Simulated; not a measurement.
# Cs2Gd2Se4, PBE +U: a self-consistent calculation at fixed positions

Program: an electronic-structure code (development build), plane waves with its own PAW datasets. The cell is a known structure type with other elements put in, at an estimated volume. It was generated, and needn't be a real material.

## Input

Lengths are in Å, energies in eV and positions fractional. Keys for the starting density, mixing and convergence are left out.

```yaml
crystal:
  lattice:
    - [0.0, 4.95407812, 8.3505636]
    - [-2.14518297, 3.71556087, 0.0]
    - [4.29036593, 2.47704363, -8.3505636]
  atoms:
    - { symbol: Cs, position: [0.0, 0.0, 0.0] }
    - { symbol: Cs, position: [0.5, 0.0, 0.5] }
    - { symbol: Gd, position: [0.0, 0.0, 0.5], spin: 7.0 }
    - { symbol: Gd, position: [0.5, 0.0, 0.0], spin: -7.0 }
    - { symbol: Se, position: [0.4672, 0.5328, 0.7664] }
    - { symbol: Se, position: [0.9672, 0.5328, 0.2664] }
    - { symbol: Se, position: [0.0328, 0.4672, 0.7336] }
    - { symbol: Se, position: [0.5328, 0.4672, 0.2336] }
kpoints:
  mp_grid: { grid: [3, 5, 3], shift: [0.5, 0.0, 0.0] }
magnetization:
  spin_polarized: true
scf:
  occupations: { method: fermi_dirac, width: 0.0156 }
hamiltonian:
  pseudopotentials: { kind: paw }
  xc: pbe
  hubbard:
    projectors: atomic
    sites: [{ species: Gd, l: f, u: 4.24, j: 0.68 }]
    double_counting: amf
basis:
  ecutwfc: 420
```

## Result

- Free energy: -51902.5152 eV per cell, -6487.8144 eV per atom (its zero depends on the PAW datasets)
- Energy extrapolated to zero smearing: -51902.5152 eV per cell
- Valence electrons: 118
- k-points at the start of the run: 23
- Spin: collinear
- Total spin moment of the cell: about 0.0 μB

Electrons near each atom are the smooth valence density's integral over a sphere (radii in Å: Cs 1.40, Gd 1.40, Se 1.40). The spheres may overlap, only waves up to 11 Å⁻¹ are summed, and the values aren't ionic charges. The spin moments are the program's own, from other spheres that don't overlap.

| Atom | Electrons | Spin moment, μB |
|---|---|---|
| Cs 1 | 6.71 | 0.00 |
| Cs 2 | 6.71 | 0.00 |
| Gd 3 | 15.52 | 0.97 |
| Gd 4 | 15.52 | -0.97 |
| Se 5 | 15.07 | 0.00 |
| Se 6 | 15.07 | 0.00 |
| Se 7 | 15.07 | 0.00 |
| Se 8 | 15.07 | 0.00 |

Long-wave Fourier components of the smooth valence density, as its integral over the cell times exp(-iG·r), in electrons:

| h k l | d, Å | Re | Im |
|---|---|---|---|
| 1 0 -1 | 8.351 | -36.1 | 0.00 |
| 2 0 -2 | 4.175 | -6.95 | 0.00 |
| 1 0 1 | 3.675 | -10.4 | 0.00 |
| 1 1 1 | 3.675 | -10.4 | 0.00 |
| 1 1 -1 | 3.675 | -10.4 | 0.00 |
| 0 0 2 | 3.562 | -15.8 | 0.00 |
| 0 1 0 | 3.562 | -15.8 | 0.00 |
| 2 1 0 | 3.562 | -15.8 | 0.00 |
| 2 0 0 | 3.196 | 70.3 | 0.00 |
| 0 1 2 | 3.196 | 70.3 | 0.00 |
| 2 1 -2 | 3.196 | 70.3 | 0.00 |
| 1 0 -3 | 2.985 | 6.78 | 0.00 |
| 1 -1 -1 | 2.985 | 6.78 | 0.00 |
| 3 1 -1 | 2.985 | 6.78 | 0.00 |

This state isn't known to be the ground state.
